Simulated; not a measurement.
# Si3PbS4, HSE06: a self-consistent calculation at fixed positions

Program: an electronic-structure code (development build), plane waves with its own PAW datasets. The cell is a known structure type with other elements put in, then strained and with its atoms displaced. It was generated, and needn't be a real material.

## Input

Lengths are in Å, energies in eV and positions fractional. Keys for the starting density, mixing and convergence are left out.

```yaml
crystal:
  lattice:
    - [-3.292087, 3.33796, 3.937817]
    - [3.267114, -3.323405, 3.904788]
    - [3.248766, 3.280084, -3.925655]
  atoms:
    - { symbol: Si, position: [0.755616, 0.225777, 0.496064] }
    - { symbol: Si, position: [0.252571, 0.770334, 0.498383] }
    - { symbol: Pb, position: [0.506814, 0.476168, 0.994682] }
    - { symbol: Si, position: [0.99618, 0.021471, 0.013003] }
    - { symbol: S, position: [0.368024, 0.379494, 0.417647] }
    - { symbol: S, position: [0.651123, 0.043827, 0.015902] }
    - { symbol: S, position: [0.975625, 0.982704, 0.636794] }
    - { symbol: S, position: [0.057182, 0.65663, 0.024565] }
kpoints:
  mp_grid: { grid: [2, 2, 3], shift: [0, 0, 0] }
magnetization:
  spin_polarized: false
scf:
  occupations: { method: fermi_dirac }
hamiltonian:
  pseudopotentials: { kind: paw }
  xc: hse06
basis:
  ecutwfc: 420
```

## Result

The hybrid ran on the mesh above. Its free energy and density were then corrected to a 4×4×4 mesh, by adding the change that a PBE run showed between the two meshes.

- Free energy: -17427.6685 eV per cell, -2178.4586 eV per atom (its zero depends on the PAW datasets)
- Valence electrons: 50
- k-points at the start of the run: 8
- Spin: not polarised

Electrons near each atom are the smooth valence density's integral over a sphere (radii in Å: Si 1.40, Pb 1.40, S 1.32). The spheres may overlap, only waves up to 11 Å⁻¹ are summed, and the values aren't ionic charges.

| Atom | Electrons |
|---|---|
| Si 1 | 3.09 |
| Si 2 | 3.12 |
| Pb 3 | 11.78 |
| Si 4 | 3.69 |
| S 5 | 5.35 |
| S 6 | 5.48 |
| S 7 | 5.50 |
| S 8 | 5.36 |

Long-wave Fourier components of the smooth valence density, as its integral over the cell times exp(-iG·r), in electrons:

| h k l | d, Å | Re | Im |
|---|---|---|---|
| 1 0 0 | 5.067 | -5.33 | -0.06 |
| 0 1 -1 | 5.049 | -5.73 | -1.45 |
| 1 0 -1 | 5.027 | -5.04 | 1.11 |
| 0 1 0 | 4.996 | -4.55 | -2.01 |
| 1 -1 0 | 4.674 | 9.41 | -0.81 |
| 0 0 1 | 4.612 | 9.76 | 0.15 |
| 1 1 -1 | 3.921 | 1.23 | 0.90 |
| 1 -1 1 | 3.309 | 2.54 | 0.00 |
| 1 -1 -1 | 3.258 | 2.47 | -3.10 |
| 2 0 -1 | 3.015 | 9.74 | -9.65 |
| 0 2 -1 | 2.994 | 8.93 | -6.38 |
| 1 1 -2 | 2.990 | 8.65 | 8.51 |
| 1 1 0 | 2.985 | 11.1 | 8.88 |
| 2 -1 0 | 2.780 | -7.69 | -2.45 |

This state isn't known to be the ground state.
